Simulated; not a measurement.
# Ba2Cl2H2, LDA: a self-consistent calculation at fixed positions

Program: an electronic-structure code (development build), plane waves with its own PAW datasets. The cell is a crystal's, with a point defect. It was generated, and needn't be a real material. It carries a charge of +2 e.

## Input

Lengths are in Å, energies in eV and positions fractional. Keys for the starting density, mixing and convergence are left out.

```yaml
crystal:
  lattice:
    - [4.559719, 0.038285, 0.019296]
    - [0.038285, 4.496545, -0.003256]
    - [0.031527, -0.005319, 7.065271]
  atoms:
    - { symbol: Ba, position: [0.990922, 0.472862, 0.223902] }
    - { symbol: Cl, position: [0.49436, 0.031984, 0.757979] }
    - { symbol: H, position: [0.982152, 0.023125, 0.972503] }
    - { symbol: H, position: [0.496556, 0.528829, 0.000372] }
    - { symbol: Cl, position: [0.991231, 0.493451, 0.672687] }
    - { symbol: Ba, position: [0.500863, 0.01471, 0.363943] }
kpoints:
  mp_grid: { grid: [4, 4, 3], shift: [0.5, 0.0, 0.5] }
magnetization:
  spin_polarized: false
scf:
  occupations: { method: fermi_dirac, width: 0.0403 }
  lower_state_search: "off"
hamiltonian:
  pseudopotentials: { kind: paw }
  xc: lda
total_charge: 2
basis:
  ecutwfc: 420
```

## Result

- Free energy: -13689.6991 eV per cell, -2281.6165 eV per atom (its zero depends on the PAW datasets)
- Energy extrapolated to zero smearing: -13689.6792 eV per cell
- Valence electrons: 34
- k-points at the start of the run: 24
- Spin: not polarised

Electrons near each atom are the smooth valence density's integral over a sphere (radii in Å: Ba 1.40, Cl 1.28, H 0.66). The spheres may overlap, only waves up to 11 Å⁻¹ are summed, and the values aren't ionic charges.

| Atom | Electrons |
|---|---|
| Ba 1 | 7.29 |
| Cl 2 | 5.82 |
| H 3 | 0.40 |
| H 4 | 0.43 |
| Cl 5 | 5.85 |
| Ba 6 | 7.28 |

Long-wave Fourier components of the smooth valence density, as the integral over the cell of the density times exp(-iG·r), in electrons:

| h k l | d, Å | Re | Im |
|---|---|---|---|
| 0 0 1 | 7.065 | -4.54 | -1.57 |
| 1 0 0 | 4.559 | -0.02 | 0.55 |
| 0 1 0 | 4.496 | -0.16 | -2.72 |
| 1 0 1 | 3.846 | 1.76 | -1.54 |
| 1 0 -1 | 3.816 | 1.26 | 1.45 |
| 0 1 -1 | 3.796 | -1.45 | -1.37 |
| 0 1 1 | 3.790 | -1.69 | 1.89 |
| 0 0 2 | 3.533 | -9.93 | -0.21 |
| 1 1 0 | 3.229 | -13.8 | -0.35 |
| 1 -1 0 | 3.175 | -13.5 | -0.53 |
| 1 1 1 | 2.942 | 3.53 | -0.71 |
| 1 1 -1 | 2.931 | 4.99 | 0.20 |
| 1 -1 1 | 2.903 | 5.10 | 0.08 |
| 1 -1 -1 | 2.888 | 3.20 | 0.89 |

This state isn't known to be the ground state.
